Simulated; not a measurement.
# Ce2Cu4Si4, PBE +U: a self-consistent calculation at fixed positions

Program: an electronic-structure code (development build), plane waves with its own PAW datasets. The cell is strained, with displaced atoms. It was generated, and needn't be a real material.

## Input

Lengths are in Å, energies in eV and positions fractional. Keys for the starting density, mixing and convergence are left out.

```yaml
crystal:
  lattice:
    - [-2.114634, 6.346758, 5.098169]
    - [4.184419, -0.000499, -0.0179]
    - [2.113636, 2.036277, -5.000337]
  atoms:
    - { symbol: Ce, position: [0.997716, 0.001231, 0.999921] }
    - { symbol: Ce, position: [0.504242, 0.010758, 0.495383] }
    - { symbol: Cu, position: [0.372735, 0.236335, 0.87995] }
    - { symbol: Cu, position: [0.872765, 0.245092, 0.382142] }
    - { symbol: Cu, position: [0.125015, 0.738616, 0.62762] }
    - { symbol: Cu, position: [0.624086, 0.761125, 0.127386] }
    - { symbol: Si, position: [0.190582, 0.381051, 0.42508] }
    - { symbol: Si, position: [0.692012, 0.392031, 0.927705] }
    - { symbol: Si, position: [0.314062, 0.626853, 0.058919] }
    - { symbol: Si, position: [0.822222, 0.634905, 0.556584] }
kpoints:
  mp_grid: { grid: [3, 5, 4], shift: [0.5, 0.0, 0.5] }
magnetization:
  spin_polarized: true
scf:
  occupations: { method: fermi_dirac }
hamiltonian:
  pseudopotentials: { kind: paw }
  xc: pbe
  hubbard:
    projectors: all-electron-ortho-atomic
    sites:
      - { species: Ce, l: f, u_eff: 7.26 }
      - { species: Cu, l: d, u_eff: 3.37 }
basis:
  ecutwfc: 420
```

## Result

- Free energy: -42197.3624 eV per cell, -4219.7362 eV per atom (its zero depends on the PAW datasets)
- Energy extrapolated to zero smearing: -42197.3309 eV per cell
- Valence electrons: 116
- k-points at the start of the run: 30
- Spin: collinear
- Total spin moment of the cell: about 2.0 μB

Electrons near each atom are the smooth valence density's integral over a sphere (radii in Å: Ce 1.40, Cu 1.40, Si 1.40). The spheres may overlap, only waves up to 11 Å⁻¹ are summed, and the values aren't ionic charges. The spin moments are the program's own, from other spheres that don't overlap.

| Atom | Electrons | Spin moment, μB |
|---|---|---|
| Ce 1 | 9.30 | 0.99 |
| Ce 2 | 9.29 | 0.99 |
| Cu 3 | 18.75 | 0.00 |
| Cu 4 | 18.80 | 0.00 |
| Cu 5 | 18.79 | 0.00 |
| Cu 6 | 18.76 | 0.00 |
| Si 7 | 3.48 | -0.01 |
| Si 8 | 3.46 | -0.01 |
| Si 9 | 3.55 | -0.01 |
| Si 10 | 3.54 | -0.01 |

Long-wave Fourier components of the smooth valence density, as its integral over the cell times exp(-iG·r), in electrons:

| h k l | d, Å | Re | Im |
|---|---|---|---|
| 1 0 0 | 7.799 | 0.12 | 0.28 |
| 0 0 1 | 5.168 | -0.13 | -0.12 |
| 1 0 -1 | 5.015 | -51.8 | -2.78 |
| 2 0 0 | 3.899 | 7.02 | 0.14 |
| 1 -1 -1 | 3.873 | 6.90 | 0.28 |
| 0 1 0 | 3.850 | 9.35 | -0.20 |
| 1 0 1 | 3.835 | 7.10 | 0.01 |
| 0 1 1 | 3.678 | 2.11 | -0.57 |
| 1 -1 0 | 3.668 | -2.18 | 0.91 |
| 2 0 -1 | 3.652 | 0.20 | 0.48 |
| 2 -1 -1 | 3.292 | 2.40 | -0.41 |
| 1 1 0 | 3.270 | -2.08 | 1.38 |
| 2 -1 0 | 2.961 | -45.1 | 0.94 |
| 1 1 1 | 2.961 | -45.1 | -1.06 |

This state isn't known to be the ground state. An open f shell has many self-consistent states, and a run often ends in a higher one.
